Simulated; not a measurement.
# Ba2O4Cl2Ge2, r2SCAN: a self-consistent calculation at fixed positions

Program: an electronic-structure code (development build), plane waves with its own PAW datasets. The cell is a known structure type with other elements put in, then strained and with its atoms displaced. It was generated, and needn't be a real material.

## Input

Lengths are in Å, energies in eV and positions fractional. Keys for the starting density, mixing and convergence are left out.

```yaml
crystal:
  lattice:
    - [5.771473, 0.013934, -0.008428]
    - [2.870499, -6.337207, -0.001489]
    - [0.007945, 0.002349, -5.475185]
  atoms:
    - { symbol: Ba, position: [0.880598, 0.246781, 0.757926] }
    - { symbol: Ba, position: [0.134493, 0.740287, 0.248585] }
    - { symbol: O, position: [0.282464, 0.005654, 0.990229] }
    - { symbol: O, position: [0.719805, 0.982412, 0.473772] }
    - { symbol: O, position: [0.707835, 0.006593, 0.995653] }
    - { symbol: O, position: [0.300891, 0.994637, 0.498159] }
    - { symbol: Cl, position: [0.262795, 0.507722, 0.742908] }
    - { symbol: Cl, position: [0.762865, 0.488311, 0.256239] }
    - { symbol: Ge, position: [0.568527, 0.867876, 0.760551] }
    - { symbol: Ge, position: [0.434524, 0.108466, 0.224013] }
kpoints:
  mp_grid: { grid: [4, 3, 4], shift: [0.0, 0.0, 0.0] }
magnetization:
  spin_polarized: false
scf:
  occupations: { method: tetrahedron }
  lower_state_search: "off"
hamiltonian:
  pseudopotentials: { kind: paw }
  xc: r2scan
basis:
  ecutwfc: 500
```

## Result

- Free energy: -24986.5088 eV per cell, -2498.6509 eV per atom (its zero depends on the PAW datasets)
- Valence electrons: 86
- k-points at the start of the run: 26
- Spin: not polarised

Electrons near each atom are the smooth valence density's integral over a sphere (radii in Å: Ba 1.40, O 0.95, Cl 1.28, Ge 1.40). The spheres may overlap, only waves up to 11 Å⁻¹ are summed, and the values aren't ionic charges.

| Atom | Electrons |
|---|---|
| Ba 1 | 7.38 |
| Ba 2 | 7.36 |
| O 3 | 5.75 |
| O 4 | 5.64 |
| O 5 | 5.72 |
| O 6 | 5.67 |
| Cl 7 | 6.24 |
| Cl 8 | 6.24 |
| Ge 9 | 13.12 |
| Ge 10 | 13.44 |

Long-wave Fourier components of the smooth valence density, as its integral over the cell times exp(-iG·r), in electrons:

| h k l | d, Å | Re | Im |
|---|---|---|---|
| 0 1 0 | 6.344 | 28.5 | 1.62 |
| 0 0 1 | 5.475 | 2.62 | -0.29 |
| 1 0 0 | 5.263 | -17.8 | -0.02 |
| 1 1 0 | 5.244 | -18.1 | -1.61 |
| 0 1 -1 | 4.147 | 6.95 | -0.87 |
| 0 1 1 | 4.143 | -2.34 | -3.03 |
| 1 0 1 | 3.800 | -7.28 | -0.85 |
| 1 1 1 | 3.792 | 4.08 | 1.13 |
| 1 0 -1 | 3.789 | 3.64 | 0.04 |
| 1 1 -1 | 3.783 | -7.13 | -0.88 |
| 1 -1 0 | 3.419 | -18.7 | 1.43 |
| 1 2 0 | 3.404 | -21.7 | -1.63 |
| 0 2 0 | 3.172 | 19.6 | 0.27 |
| 1 -1 1 | 2.903 | -28.7 | 1.48 |

This state isn't known to be the ground state.
